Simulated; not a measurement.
# Cs2AgAuCl6, r2SCAN: a self-consistent calculation at fixed positions

Program: an electronic-structure code (development build), plane waves with its own PAW datasets. The cell is strained, with displaced atoms. It was generated, and needn't be a real material. It carries a charge of +1 e.

## Input

Lengths are in Å, energies in eV and positions fractional. Keys for the starting density, mixing and convergence are left out.

```yaml
crystal:
  lattice:
    - [0.000982, 5.279973, 5.283027]
    - [5.280157, 0.012604, 5.271405]
    - [5.288855, 5.27705, 0.003906]
  atoms:
    - { symbol: Cs, position: [0.245376, 0.245346, 0.258809] }
    - { symbol: Cs, position: [0.743411, 0.730401, 0.775109] }
    - { symbol: Ag, position: [0.519061, 0.480981, 0.491767] }
    - { symbol: Au, position: [0.017551, 0.017155, 0.007254] }
    - { symbol: Cl, position: [0.792183, 0.20956, 0.229359] }
    - { symbol: Cl, position: [0.196513, 0.752145, 0.269907] }
    - { symbol: Cl, position: [0.234884, 0.713621, 0.787095] }
    - { symbol: Cl, position: [0.755248, 0.228301, 0.776592] }
    - { symbol: Cl, position: [0.250979, 0.204882, 0.808549] }
    - { symbol: Cl, position: [0.742959, 0.771975, 0.234518] }
kpoints:
  mp_grid: { grid: [3, 3, 3], shift: [0.0, 0.0, 0.5] }
magnetization:
  spin_polarized: false
scf:
  occupations: { method: fermi_dirac, width: 0.0659 }
  lower_state_search: "off"
hamiltonian:
  pseudopotentials: { kind: paw }
  xc: r2scan
total_charge: 1
basis:
  ecutwfc: 500
```

## Result

- Free energy: -38655.5648 eV per cell, -3865.5565 eV per atom (its zero depends on the PAW datasets)
- Energy extrapolated to zero smearing: -38655.5339 eV per cell
- Valence electrons: 97
- k-points at the start of the run: 14
- Spin: not polarised

Electrons near each atom are the smooth valence density's integral over a sphere (radii in Å: Cs 1.40, Ag 1.40, Au 1.40, Cl 1.28). The spheres may overlap, only waves up to 11 Å⁻¹ are summed, and the values aren't ionic charges.

| Atom | Electrons |
|---|---|
| Cs 1 | 6.66 |
| Cs 2 | 6.66 |
| Ag 3 | 17.68 |
| Au 4 | 17.86 |
| Cl 5 | 6.29 |
| Cl 6 | 6.17 |
| Cl 7 | 6.08 |
| Cl 8 | 6.11 |
| Cl 9 | 6.25 |
| Cl 10 | 6.10 |

Long-wave Fourier components of the smooth valence density, as the integral over the cell of the density times exp(-iG·r), in electrons:

| h k l | d, Å | Re | Im |
|---|---|---|---|
| 1 1 1 | 6.100 | 0.24 | -4.80 |
| 1 0 0 | 6.099 | 3.55 | 0.37 |
| 0 0 1 | 6.094 | 5.42 | -2.17 |
| 0 1 0 | 6.081 | 2.53 | -3.41 |
| 0 1 1 | 5.284 | 31.0 | -3.04 |
| 1 1 0 | 5.275 | 30.5 | -1.72 |
| 1 0 1 | 5.272 | 30.6 | -5.54 |
| 1 0 -1 | 3.736 | 27.3 | -0.62 |
| 1 1 2 | 3.736 | 26.4 | -4.82 |
| 2 1 1 | 3.735 | 26.8 | -7.06 |
| 1 2 1 | 3.731 | 26.7 | -4.00 |
| 1 -1 0 | 3.729 | 27.6 | -2.17 |
| 0 1 -1 | 3.724 | 27.8 | 0.69 |
| 0 1 2 | 3.187 | -2.43 | -5.98 |

This state isn't known to be the ground state.
